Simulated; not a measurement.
# O6Ti2Hg2, PBE: a self-consistent calculation at fixed positions

Program: an electronic-structure code (development build), plane waves with its own PAW datasets. The cell matches entry 1528887 of the Crystallography Open Database, at 1.020 times its volume per atom.

## Input

Lengths are in Å, energies in eV and positions fractional. Keys for the starting density, mixing and convergence are left out.

```yaml
crystal:
  lattice:
    - [2.706965, 4.688599, 0.0]
    - [-2.706965, 4.688599, 0.0]
    - [-2.706965, 1.562863, 4.56488]
  atoms:
    - { symbol: O, position: [0.665, 0.085, 0.75] }
    - { symbol: O, position: [0.25, 0.915, 0.75] }
    - { symbol: O, position: [0.835, 0.5, 0.75] }
    - { symbol: O, position: [0.75, 0.085, 0.25] }
    - { symbol: O, position: [0.335, 0.915, 0.25] }
    - { symbol: O, position: [0.165, 0.5, 0.25] }
    - { symbol: Ti, position: [0.0, 0.0, 0.0] }
    - { symbol: Ti, position: [0.5, 0.0, 0.5] }
    - { symbol: Hg, position: [0.25, 0.5, 0.75] }
    - { symbol: Hg, position: [0.75, 0.5, 0.25] }
kpoints:
  mp_grid: { grid: [4, 5, 4], shift: [0.5, 0.0, 0.5] }
magnetization:
  spin_polarized: false
scf:
  occupations: { method: fermi_dirac, width: 0.013 }
  lower_state_search: "off"
hamiltonian:
  pseudopotentials: { kind: paw }
  xc: pbe
total_charge: -1
basis:
  ecutwfc: 420
```

## Result

- Free energy: -36020.8188 eV per cell, -3602.0819 eV per atom (its zero depends on the PAW datasets)
- Energy extrapolated to zero smearing: -36020.8176 eV per cell
- Valence electrons: 101
- k-points at the start of the run: 40
- Spin: not polarised

Electrons near each atom are the smooth valence density's integral over a sphere (radii in Å: O 0.95, Ti 1.40, Hg 1.40). The spheres may overlap, only waves up to 11 Å⁻¹ are summed, and the values aren't ionic charges.

| Atom | Electrons |
|---|---|
| O 1 | 5.71 |
| O 2 | 5.71 |
| O 3 | 5.71 |
| O 4 | 5.71 |
| O 5 | 5.71 |
| O 6 | 5.71 |
| Ti 7 | 11.83 |
| Ti 8 | 11.83 |
| Hg 9 | 18.61 |
| Hg 10 | 18.61 |

Long-wave Fourier components of the smooth valence density, as its integral over the cell times exp(-iG·r), in electrons:

| h k l | d, Å | Re | Im |
|---|---|---|---|
| 1 0 -1 | 3.869 | -5.27 | 0.00 |
| 1 1 1 | 3.869 | -5.27 | 0.00 |
| 0 1 0 | 3.869 | -5.28 | 0.00 |
| 0 1 2 | 2.765 | 30.5 | 0.00 |
| 1 1 -1 | 2.765 | 30.5 | 0.00 |
| 1 0 1 | 2.765 | 30.5 | 0.00 |
| 2 1 0 | 2.707 | 25.7 | 0.00 |
| 1 2 1 | 2.707 | 25.7 | 0.00 |
| 1 -1 -1 | 2.707 | 25.7 | 0.00 |
| 1 2 2 | 2.328 | -13.8 | 0.00 |
| 1 -1 -2 | 2.328 | 13.8 | 0.00 |
| 2 1 1 | 2.328 | 13.8 | 0.00 |
| 2 1 -1 | 2.328 | -13.8 | 0.00 |
| 1 2 0 | 2.328 | 13.8 | 0.00 |

This state isn't known to be the ground state.
